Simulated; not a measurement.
# Rh4Th2, revPBE: a self-consistent calculation at fixed positions

Program: an electronic-structure code (development build), plane waves with its own PAW datasets. The cell is a known structure type with other elements put in, at an estimated volume. It was generated, and needn't be a real material.

## Input

Lengths are in Å, energies in eV and positions fractional. Keys for the starting density, mixing and convergence are left out.

```yaml
crystal:
  lattice:
    - [0.0, 3.769958, 3.769958]
    - [3.769958, 0.0, 3.769958]
    - [3.769958, 3.769958, 0.0]
  atoms:
    - { symbol: Rh, position: [0.625, 0.625, 0.625] }
    - { symbol: Rh, position: [0.125, 0.625, 0.625] }
    - { symbol: Rh, position: [0.625, 0.625, 0.125] }
    - { symbol: Rh, position: [0.625, 0.125, 0.625] }
    - { symbol: Th, position: [0.0, 0.0, 0.0] }
    - { symbol: Th, position: [0.25, 0.25, 0.25] }
kpoints:
  mp_grid: { grid: [4, 4, 4], shift: [0.0, 0.0, 0.0] }
magnetization:
  spin_polarized: false
scf:
  occupations: { method: fermi_dirac }
  lower_state_search: "off"
hamiltonian:
  pseudopotentials: { kind: paw }
  xc: revpbe
basis:
  ecutwfc: 420
```

## Result

- Free energy: -52130.4143 eV per cell, -8688.4024 eV per atom (its zero depends on the PAW datasets)
- Energy extrapolated to zero smearing: -52130.3296 eV per cell
- Valence electrons: 92
- k-points at the start of the run: 8
- Spin: not polarised

Electrons near each atom are the smooth valence density's integral over a sphere (radii in Å: Rh 1.40, Th 1.40). The spheres may overlap, only waves up to 11 Å⁻¹ are summed, and the values aren't ionic charges.

| Atom | Electrons |
|---|---|
| Rh 1 | 16.50 |
| Rh 2 | 16.50 |
| Rh 3 | 16.50 |
| Rh 4 | 16.50 |
| Th 5 | 8.75 |
| Th 6 | 8.75 |

Long-wave Fourier components of the smooth valence density, as the integral over the cell of the density times exp(-iG·r), in electrons:

| h k l | d, Å | Re | Im |
|---|---|---|---|
| 0 0 1 | 4.353 | -12.4 | 12.4 |
| 0 1 0 | 4.353 | -12.4 | 12.4 |
| 1 0 0 | 4.353 | -12.4 | 12.4 |
| 1 1 1 | 4.353 | -12.4 | -12.4 |
| 0 1 -1 | 2.666 | 5.70 | 0.00 |
| 1 0 -1 | 2.666 | 5.70 | 0.00 |
| 1 1 2 | 2.666 | 5.70 | 0.00 |
| 1 2 1 | 2.666 | 5.70 | 0.00 |
| 1 -1 0 | 2.666 | 5.70 | 0.00 |
| 2 1 1 | 2.666 | 5.70 | 0.00 |
| 0 1 2 | 2.273 | 13.1 | 13.1 |
| 0 2 1 | 2.273 | 13.1 | 13.1 |
| 1 0 2 | 2.273 | 13.1 | 13.1 |
| 1 1 -1 | 2.273 | 13.1 | -13.1 |

This state isn't known to be the ground state.
